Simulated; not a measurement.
# Y3Ag3Mg3, r2SCAN with spin-orbit coupling: a self-consistent calculation at fixed positions

Program: an electronic-structure code (development build), plane waves with its own PAW datasets. The cell is strained, with displaced atoms. It was generated, and needn't be a real material.

## Input

Lengths are in Å, energies in eV and positions fractional. Keys for the starting density, mixing and convergence are left out.

```yaml
crystal:
  lattice:
    - [4.021306, 6.76903, 0.176025]
    - [-4.006238, 6.760331, -0.082356]
    - [0.139562, 0.029211, 4.130649]
  atoms:
    - { symbol: "Y", position: [0.594477, 0.400038, 0.499046] }
    - { symbol: "Y", position: [0.402759, 0.990161, 0.488816] }
    - { symbol: "Y", position: [0.003503, 0.59917, 0.498904] }
    - { symbol: Ag, position: [0.333064, 0.325935, 0.985974] }
    - { symbol: Ag, position: [0.669072, 0.673884, 0.997303] }
    - { symbol: Ag, position: [0.997278, 0.000718, 0.505963] }
    - { symbol: Mg, position: [0.247508, 0.752331, 0.011435] }
    - { symbol: Mg, position: [0.753661, 0.994225, 0.978462] }
    - { symbol: Mg, position: [0.018712, 0.250237, 0.999584] }
kpoints:
  mp_grid: { grid: [3, 3, 5], shift: [0.5, 0.0, 0.5] }
magnetization:
  noncollinear: true
  spin_orbit: true
scf:
  occupations: { method: gaussian, width: 0.0272 }
hamiltonian:
  pseudopotentials: { kind: paw_fr }
  xc: r2scan
basis:
  ecutwfc: 500
```

## Result

- Free energy: -40135.1699 eV per cell, -4459.4633 eV per atom (its zero depends on the PAW datasets)
- Energy extrapolated to zero smearing: -40135.1683 eV per cell
- Valence electrons: 120
- k-points at the start of the run: 23
- Spin: spinor wavefunctions, with every site's spin moment under 0.01 μB

Electrons near each atom are the smooth valence density's integral over a sphere (radii in Å: Y 1.40, Ag 1.40, Mg 1.40). The spheres may overlap, only waves up to 11 Å⁻¹ are summed, and the values aren't ionic charges.

| Atom | Electrons |
|---|---|
| Y 1 | 8.67 |
| Y 2 | 8.70 |
| Y 3 | 8.70 |
| Ag 4 | 18.14 |
| Ag 5 | 18.13 |
| Ag 6 | 18.16 |
| Mg 7 | 8.91 |
| Mg 8 | 8.93 |
| Mg 9 | 8.91 |

Long-wave Fourier components of the smooth valence density, as its integral over the cell times exp(-iG·r), in electrons:

| h k l | d, Å | Re | Im |
|---|---|---|---|
| 1 0 0 | 6.900 | 3.72 | -1.01 |
| 0 1 0 | 6.891 | 4.94 | 0.79 |
| 1 1 0 | 6.764 | 0.96 | 0.53 |
| 0 0 1 | 4.124 | 18.3 | 2.12 |
| 1 -1 0 | 4.007 | 29.2 | 1.94 |
| 2 1 0 | 3.933 | 25.7 | -1.34 |
| 1 2 0 | 3.928 | 27.9 | 1.72 |
| 1 0 1 | 3.644 | -17.3 | -0.67 |
| 0 1 -1 | 3.618 | -17.2 | -0.51 |
| 1 1 1 | 3.543 | -21.4 | -0.72 |
| 1 1 -1 | 3.499 | -17.1 | 0.28 |
| 0 1 1 | 3.464 | -13.9 | 0.52 |
| 2 0 0 | 3.450 | 2.05 | -1.16 |
| 0 2 0 | 3.445 | -0.06 | 1.39 |

This state isn't known to be the ground state.
